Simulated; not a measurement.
# O10V4Li2, r2SCAN: a self-consistent calculation at fixed positions

Program: an electronic-structure code (development build), plane waves with its own PAW datasets. The cell matches entry 1529744 of the Crystallography Open Database, at 0.983 times its volume per atom.

## Input

Lengths are in Å, energies in eV and positions fractional. Keys for the starting density, mixing and convergence are left out.

```yaml
crystal:
  lattice:
    - [-11.17698114, 0.0, 0.0]
    - [0.0, -4.92392433, 1.7904366]
    - [0.0, 4.92392433, 1.7904366]
  atoms:
    - { symbol: O, position: [0.8731, 0.9536, 0.0464] }
    - { symbol: O, position: [0.1269, 0.0464, 0.9536] }
    - { symbol: O, position: [0.3731, 0.0464, 0.9536] }
    - { symbol: O, position: [0.6269, 0.9536, 0.0464] }
    - { symbol: V, position: [0.599, 0.794, 0.206] }
    - { symbol: V, position: [0.401, 0.206, 0.794] }
    - { symbol: V, position: [0.099, 0.206, 0.794] }
    - { symbol: V, position: [0.901, 0.794, 0.206] }
    - { symbol: O, position: [0.9271, 0.2374, 0.7626] }
    - { symbol: O, position: [0.0729, 0.7626, 0.2374] }
    - { symbol: O, position: [0.4271, 0.7626, 0.2374] }
    - { symbol: O, position: [0.5729, 0.2374, 0.7626] }
    - { symbol: Li, position: [0.25, 0.891, 0.109] }
    - { symbol: Li, position: [0.75, 0.109, 0.891] }
    - { symbol: O, position: [0.75, 0.7145, 0.2855] }
    - { symbol: O, position: [0.25, 0.2855, 0.7145] }
kpoints:
  mp_grid: { grid: [2, 5, 5], shift: [0.5, 0.5, 0.5] }
magnetization:
  spin_polarized: false
scf:
  occupations: { method: fermi_dirac, width: 0.0293 }
  lower_state_search: "off"
hamiltonian:
  pseudopotentials: { kind: paw }
  xc: r2scan
basis:
  ecutwfc: 500
```

## Result

- Free energy: -17778.7633 eV per cell, -1111.1727 eV per atom (its zero depends on the PAW datasets)
- Energy extrapolated to zero smearing: -17778.7524 eV per cell
- Valence electrons: 118
- k-points at the start of the run: 9
- Spin: not polarised

Electrons near each atom are the smooth valence density's integral over a sphere (radii in Å: O 0.95, V 1.40, Li 1.40). The spheres may overlap, only waves up to 11 Å⁻¹ are summed, and the values aren't ionic charges.

| Atom | Electrons |
|---|---|
| O 1 | 5.74 |
| O 2 | 5.74 |
| O 3 | 5.74 |
| O 4 | 5.74 |
| V 5 | 14.18 |
| V 6 | 14.18 |
| V 7 | 14.18 |
| V 8 | 14.18 |
| O 9 | 5.83 |
| O 10 | 5.83 |
| O 11 | 5.83 |
| O 12 | 5.83 |
| Li 13 | 3.14 |
| Li 14 | 3.14 |
| O 15 | 5.77 |
| O 16 | 5.77 |

Long-wave Fourier components of the smooth valence density, as its integral over the cell times exp(-iG·r), in electrons:

| h k l | d, Å | Re | Im |
|---|---|---|---|
| 2 0 0 | 5.588 | 11.0 | 0.00 |
| 0 1 -1 | 4.924 | -47.9 | 0.00 |
| 1 1 -1 | 4.506 | -10.4 | 0.00 |
| 1 -1 1 | 4.506 | 10.4 | 0.00 |
| 2 1 -1 | 3.695 | -14.2 | 0.00 |
| 2 -1 1 | 3.695 | -14.2 | 0.00 |
| 0 0 1 | 3.365 | 30.4 | 0.00 |
| 0 1 0 | 3.365 | 30.4 | 0.00 |
| 1 0 1 | 3.222 | 21.5 | 0.00 |
| 1 0 -1 | 3.222 | -21.5 | 0.00 |
| 1 1 0 | 3.222 | -21.5 | 0.00 |
| 1 -1 0 | 3.222 | 21.5 | 0.00 |
| 3 1 -1 | 2.971 | -27.9 | 0.00 |
| 3 -1 1 | 2.971 | 27.9 | 0.00 |

This state isn't known to be the ground state.
